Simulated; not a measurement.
# Al2CdTe4, r2SCAN: a self-consistent calculation at fixed positions

Program: an electronic-structure code (development build), plane waves with its own PAW datasets. The cell is a known structure type with other elements put in, at an estimated volume. It was generated, and needn't be a real material.

## Input

Lengths are in Å, energies in eV and positions fractional. Keys for the starting density, mixing and convergence are left out.

```yaml
crystal:
  lattice:
    - [0.0, 5.969281, 0.0]
    - [5.969281, 0.0, 0.0]
    - [2.984641, 2.984641, -6.079263]
  atoms:
    - { symbol: Al, position: [0.5, 0.5, 0.0] }
    - { symbol: Cd, position: [0.0, 0.0, 0.0] }
    - { symbol: Al, position: [0.75, 0.25, 0.5] }
    - { symbol: Te, position: [0.375, 0.375, 0.75] }
    - { symbol: Te, position: [0.625, 0.125, 0.25] }
    - { symbol: Te, position: [0.875, 0.875, 0.75] }
    - { symbol: Te, position: [0.125, 0.625, 0.25] }
kpoints:
  mp_grid: { grid: [4, 4, 3], shift: [0.5, 0.5, 0.0] }
magnetization:
  spin_polarized: false
scf:
  occupations: { method: fermi_dirac }
  lower_state_search: "off"
hamiltonian:
  pseudopotentials: { kind: paw }
  xc: r2scan
basis:
  ecutwfc: 500
```

## Result

- Free energy: -37331.4742 eV per cell, -5333.0677 eV per atom (its zero depends on the PAW datasets)
- Energy extrapolated to zero smearing: -37331.4742 eV per cell
- Valence electrons: 90
- k-points at the start of the run: 24
- Spin: not polarised

Electrons near each atom are the smooth valence density's integral over a sphere (radii in Å: Al 1.40, Cd 1.40, Te 1.40). The spheres may overlap, only waves up to 11 Å⁻¹ are summed, and the values aren't ionic charges.

| Atom | Electrons |
|---|---|
| Al 1 | 2.10 |
| Cd 2 | 19.05 |
| Al 3 | 2.11 |
| Te 4 | 14.29 |
| Te 5 | 14.29 |
| Te 6 | 14.29 |
| Te 7 | 14.29 |

Long-wave Fourier components of the smooth valence density, as its integral over the cell times exp(-iG·r), in electrons:

| h k l | d, Å | Re | Im |
|---|---|---|---|
| 0 0 1 | 6.079 | 17.8 | 0.00 |
| 0 1 0 | 5.358 | 15.6 | -1.62 |
| 0 1 1 | 5.358 | 15.6 | 1.62 |
| 1 0 0 | 5.358 | 15.6 | 1.62 |
| 1 0 1 | 5.358 | 15.6 | -1.62 |
| 1 1 1 | 4.221 | 15.9 | 0.00 |
| 1 -1 0 | 4.221 | 15.9 | 0.00 |
| 1 1 0 | 3.467 | 16.2 | 42.3 |
| 1 1 2 | 3.467 | 16.2 | -42.3 |
| 1 -1 1 | 3.467 | 16.2 | 42.3 |
| 1 -1 -1 | 3.467 | 16.2 | -42.3 |
| 0 1 2 | 3.353 | 13.8 | -0.53 |
| 0 1 -1 | 3.353 | 13.8 | 0.53 |
| 1 0 2 | 3.353 | 13.8 | 0.53 |

This state isn't known to be the ground state.
